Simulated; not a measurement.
# S8Pd2P2Na2, a composed functional: a self-consistent calculation at fixed positions

Program: an electronic-structure code (development build), plane waves with its own PAW datasets. The cell is strained, with displaced atoms. It was generated, and needn't be a real material.

## Input

Lengths are in Å, energies in eV and positions fractional. Keys for the starting density, mixing and convergence are left out.

```yaml
crystal:
  lattice:
    - [0.134343, 7.263902, -0.003876]
    - [7.291028, 0.134343, -0.035359]
    - [3.742277, 3.702366, -6.10815]
  atoms:
    - { symbol: S, position: [0.290297, 0.50577, 0.714493] }
    - { symbol: S, position: [0.499858, 0.004074, 0.716172] }
    - { symbol: S, position: [0.976668, 0.782657, 0.716303] }
    - { symbol: S, position: [0.782328, 0.286931, 0.720759] }
    - { symbol: S, position: [0.199216, 0.713, 0.275668] }
    - { symbol: S, position: [0.016835, 0.222439, 0.271588] }
    - { symbol: S, position: [0.514027, 0.024846, 0.279709] }
    - { symbol: S, position: [0.69208, 0.502998, 0.28643] }
    - { symbol: Pd, position: [0.003645, 0.513727, 0.997352] }
    - { symbol: Pd, position: [0.500389, 0.005101, 0.004768] }
    - { symbol: P, position: [0.255149, 0.736779, 0.507926] }
    - { symbol: P, position: [0.767816, 0.252314, 0.48377] }
    - { symbol: Na, position: [0.238749, 0.238443, 0.519045] }
    - { symbol: Na, position: [0.747175, 0.746638, 0.516235] }
kpoints:
  mp_grid: { grid: [3, 3, 3], shift: [0.0, 0.5, 0.5] }
magnetization:
  spin_polarized: false
scf:
  occupations: { method: fermi_dirac }
  lower_state_search: "off"
hamiltonian:
  pseudopotentials: { kind: paw }
  xc: { exchange: { slater: 0.61, rpbe: 0.39 }, correlation: pbe }
basis:
  ecutwfc: 420
```

## Result

- Free energy: -25121.1053 eV per cell, -1794.3647 eV per atom (its zero depends on the PAW datasets)
- Energy extrapolated to zero smearing: -25121.1046 eV per cell
- Valence electrons: 112
- k-points at the start of the run: 14
- Spin: not polarised

Electrons near each atom are the smooth valence density's integral over a sphere (radii in Å: S 1.32, Pd 1.40, P 1.39, Na 1.40). The spheres may overlap, only waves up to 11 Å⁻¹ are summed, and the values aren't ionic charges.

| Atom | Electrons |
|---|---|
| S 1 | 5.76 |
| S 2 | 5.48 |
| S 3 | 5.48 |
| S 4 | 5.48 |
| S 5 | 5.34 |
| S 6 | 5.66 |
| S 7 | 5.35 |
| S 8 | 5.47 |
| Pd 9 | 17.65 |
| Pd 10 | 17.56 |
| P 11 | 5.66 |
| P 12 | 5.82 |
| Na 13 | 8.19 |
| Na 14 | 8.21 |

Long-wave Fourier components of the smooth valence density, as the integral over the cell of the density times exp(-iG·r), in electrons:

| h k l | d, Å | Re | Im |
|---|---|---|---|
| 0 1 1 | 6.280 | -0.92 | 0.18 |
| 1 0 1 | 6.238 | -0.57 | 0.06 |
| 1 0 0 | 6.234 | 0.20 | 0.33 |
| 0 1 0 | 6.226 | -0.33 | 0.25 |
| 0 0 1 | 6.088 | 0.85 | 1.25 |
| 1 1 1 | 5.241 | -34.3 | 1.44 |
| 1 -1 0 | 5.051 | -33.9 | -1.43 |
| 1 1 2 | 3.987 | -34.7 | 3.19 |
| 1 1 0 | 3.957 | -34.9 | 1.93 |
| 1 -1 -1 | 3.899 | -34.6 | -2.93 |
| 1 -1 1 | 3.876 | -35.1 | 0.19 |
| 0 2 1 | 3.643 | 38.3 | -2.70 |
| 2 0 1 | 3.630 | 35.7 | -2.25 |
| 0 1 2 | 3.561 | 0.96 | -0.23 |

This state isn't known to be the ground state.
